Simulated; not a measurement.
# Li2Be2B2O6, PBE: a self-consistent calculation at fixed positions

Program: an electronic-structure code (development build), plane waves with its own PAW datasets. The cell is strained, with displaced atoms. It was generated, and needn't be a real material.

## Input

Lengths are in Å, energies in eV and positions fractional. Keys for the starting density, mixing and convergence are left out.

```yaml
crystal:
  lattice:
    - [4.716087, 0.036456, -0.008706]
    - [2.346909, 4.158906, -0.051462]
    - [1.857407, 1.459074, 5.481617]
  atoms:
    - { symbol: Li, position: [0.748087, 0.129127, 0.167599] }
    - { symbol: Li, position: [0.244156, 0.869149, 0.837334] }
    - { symbol: Be, position: [0.372335, 0.720998, 0.324844] }
    - { symbol: Be, position: [0.6055, 0.283746, 0.669253] }
    - { symbol: B, position: [0.060102, 0.40667, 0.271977] }
    - { symbol: B, position: [0.909672, 0.608561, 0.724458] }
    - { symbol: O, position: [0.143609, 0.6997, 0.204286] }
    - { symbol: O, position: [0.865119, 0.319809, 0.799252] }
    - { symbol: O, position: [0.330302, 0.073158, 0.266999] }
    - { symbol: O, position: [0.691537, 0.89947, 0.737942] }
    - { symbol: O, position: [0.285015, 0.553426, 0.66193] }
    - { symbol: O, position: [0.757315, 0.39449, 0.356148] }
kpoints:
  mp_grid: { grid: [5, 5, 3], shift: [0.0, 0.5, 0.5] }
magnetization:
  spin_polarized: false
scf:
  occupations: { method: fermi_dirac }
  lower_state_search: "off"
hamiltonian:
  pseudopotentials: { kind: paw }
  xc: pbe
basis:
  ecutwfc: 420
```

## Result

- Free energy: -4324.8316 eV per cell, -360.4026 eV per atom (its zero depends on the PAW datasets)
- Energy extrapolated to zero smearing: -4324.8316 eV per cell
- Valence electrons: 52
- k-points at the start of the run: 38
- Spin: not polarised

Electrons near each atom are the smooth valence density's integral over a sphere (radii in Å: Li 1.40, Be 1.31, B 1.15, O 0.95). The spheres may overlap, only waves up to 11 Å⁻¹ are summed, and the values aren't ionic charges.

| Atom | Electrons |
|---|---|
| Li 1 | 3.44 |
| Li 2 | 3.31 |
| Be 3 | 4.60 |
| Be 4 | 4.95 |
| B 5 | 4.42 |
| B 6 | 5.13 |
| O 7 | 5.86 |
| O 8 | 5.90 |
| O 9 | 5.89 |
| O 10 | 6.03 |
| O 11 | 5.92 |
| O 12 | 5.95 |

Long-wave Fourier components of the smooth valence density, as its integral over the cell times exp(-iG·r), in electrons:

| h k l | d, Å | Re | Im |
|---|---|---|---|
| 0 0 1 | 5.501 | -3.50 | 0.32 |
| 1 0 0 | 4.033 | 3.01 | 0.38 |
| 0 1 0 | 4.016 | -3.93 | -0.35 |
| 1 1 1 | 3.902 | -2.63 | -0.81 |
| 1 1 0 | 3.790 | 3.37 | -0.40 |
| 0 1 1 | 3.702 | 1.86 | -0.94 |
| 1 0 1 | 3.544 | -4.02 | -0.83 |
| 1 0 -1 | 3.023 | 8.51 | -0.06 |
| 0 1 -1 | 2.922 | 7.24 | 2.67 |
| 1 1 2 | 2.797 | 16.9 | -0.53 |
| 0 0 2 | 2.751 | -22.6 | 0.75 |
| 1 1 -1 | 2.676 | 2.42 | 0.92 |
| 0 1 2 | 2.582 | 4.56 | -0.59 |
| 1 0 2 | 2.471 | -7.58 | 1.56 |

This state isn't known to be the ground state.
